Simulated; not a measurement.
# Cl4Be2, PBE: a self-consistent calculation at fixed positions

Program: an electronic-structure code (development build), plane waves with its own PAW datasets. The cell is a known structure type with other elements put in, at an estimated volume. It was generated, and needn't be a real material.

## Input

Lengths are in Å, energies in eV and positions fractional. Keys for the starting density, mixing and convergence are left out.

```yaml
crystal:
  lattice:
    - [0.0, 0.0, 5.124772]
    - [5.11628, 0.0, 0.0]
    - [2.55814, 4.804633, -2.562386]
  atoms:
    - { symbol: Cl, position: [0.11811, 0.1032, 0.23622] }
    - { symbol: Cl, position: [0.88189, 0.8968, 0.76378] }
    - { symbol: Cl, position: [0.38189, 0.33942, 0.76378] }
    - { symbol: Cl, position: [0.61811, 0.66058, 0.23622] }
    - { symbol: Be, position: [0.25, 0.0, 0.0] }
    - { symbol: Be, position: [0.75, 0.0, 0.0] }
kpoints:
  mp_grid: { grid: [4, 4, 4], shift: [0.0, 0.0, 0.5] }
magnetization:
  spin_polarized: false
scf:
  occupations: { method: fermi_dirac }
  lower_state_search: "off"
hamiltonian:
  pseudopotentials: { kind: paw }
  xc: pbe
basis:
  ecutwfc: 420
```

## Result

- Free energy: -4511.9023 eV per cell, -751.9837 eV per atom (its zero depends on the PAW datasets)
- Energy extrapolated to zero smearing: -4511.9023 eV per cell
- Valence electrons: 32
- k-points at the start of the run: 17
- Spin: not polarised

Electrons near each atom are the smooth valence density's integral over a sphere (radii in Å: Cl 1.28, Be 1.31). The spheres may overlap, only waves up to 11 Å⁻¹ are summed, and the values aren't ionic charges.

| Atom | Electrons |
|---|---|
| Cl 1 | 6.30 |
| Cl 2 | 6.30 |
| Cl 3 | 6.30 |
| Cl 4 | 6.30 |
| Be 5 | 2.49 |
| Be 6 | 2.49 |

Long-wave Fourier components of the smooth valence density, as its integral over the cell times exp(-iG·r), in electrons:

| h k l | d, Å | Re | Im |
|---|---|---|---|
| 0 0 1 | 4.805 | 4.14 | 0.00 |
| 0 1 0 | 4.516 | 4.79 | 0.00 |
| 0 1 1 | 4.516 | 4.79 | 0.00 |
| 1 1 1 | 2.892 | -13.0 | 0.00 |
| 1 1 -1 | 2.892 | 13.0 | 0.00 |
| 1 -1 0 | 2.892 | 13.0 | 0.00 |
| 1 -1 -2 | 2.892 | -13.0 | 0.00 |
| 0 1 2 | 2.715 | -0.73 | 0.00 |
| 0 1 -1 | 2.715 | -0.73 | 0.00 |
| 2 0 -1 | 2.562 | 10.3 | 0.00 |
| 0 2 1 | 2.558 | -9.24 | 0.00 |
| 0 0 2 | 2.402 | -8.65 | 0.00 |
| 2 0 0 | 2.261 | 0.48 | 0.00 |
| 2 0 -2 | 2.261 | 0.48 | 0.00 |

This state isn't known to be the ground state.
